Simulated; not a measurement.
# Zn2P2Lu, PBE: a self-consistent calculation at fixed positions

Program: an electronic-structure code (development build), plane waves with its own PAW datasets. The cell is a known structure type with other elements put in, at an estimated volume. It was generated, and needn't be a real material.

## Input

Lengths are in Å, energies in eV and positions fractional. Keys for the starting density, mixing and convergence are left out.

```yaml
crystal:
  lattice:
    - [2.000051, 3.464187, 0.0]
    - [-2.000051, 3.464187, 0.0]
    - [0.0, 0.0, 6.685672]
  atoms:
    - { symbol: Zn, position: [0.3333, 0.3334, 0.634] }
    - { symbol: Zn, position: [0.6667, 0.6666, 0.366] }
    - { symbol: P, position: [0.3333, 0.3334, 0.2589] }
    - { symbol: P, position: [0.6667, 0.6666, 0.7411] }
    - { symbol: Lu, position: [0.0, 0.0, 0.0] }
kpoints:
  mp_grid: { grid: [5, 5, 3], shift: [0.0, 0.0, 0.0] }
magnetization:
  spin_polarized: false
scf:
  occupations: { method: fermi_dirac }
  lower_state_search: "off"
hamiltonian:
  pseudopotentials: { kind: paw }
  xc: pbe
basis:
  ecutwfc: 420
```

## Result

- Free energy: -22884.8465 eV per cell, -4576.9693 eV per atom (its zero depends on the PAW datasets)
- Energy extrapolated to zero smearing: -22884.8105 eV per cell
- Valence electrons: 59
- k-points at the start of the run: 24
- Spin: not polarised

Electrons near each atom are the smooth valence density's integral over a sphere (radii in Å: Zn 1.40, P 1.39, Lu 1.40). The spheres may overlap, only waves up to 11 Å⁻¹ are summed, and the values aren't ionic charges.

| Atom | Electrons |
|---|---|
| Zn 1 | 11.41 |
| Zn 2 | 11.41 |
| P 3 | 4.70 |
| P 4 | 4.70 |
| Lu 5 | 22.81 |

Long-wave Fourier components of the smooth valence density, as its integral over the cell times exp(-iG·r), in electrons:

| h k l | d, Å | Re | Im |
|---|---|---|---|
| 0 0 1 | 6.686 | 7.63 | 0.00 |
| 0 1 0 | 3.464 | 7.10 | 0.00 |
| 1 1 0 | 3.464 | 7.11 | 0.00 |
| 1 0 0 | 3.464 | 7.11 | 0.00 |
| 0 0 2 | 3.343 | 11.7 | 0.00 |
| 0 1 1 | 3.076 | 30.9 | 0.00 |
| 0 1 -1 | 3.076 | 15.4 | 0.00 |
| 1 1 1 | 3.076 | 15.4 | 0.00 |
| 1 1 -1 | 3.076 | 30.9 | 0.00 |
| 1 0 1 | 3.076 | 30.9 | 0.00 |
| 1 0 -1 | 3.076 | 15.4 | 0.00 |
| 0 1 2 | 2.405 | 4.09 | 0.00 |
| 0 1 -2 | 2.405 | 29.0 | 0.00 |
| 1 0 2 | 2.405 | 4.09 | 0.00 |

This state isn't known to be the ground state.
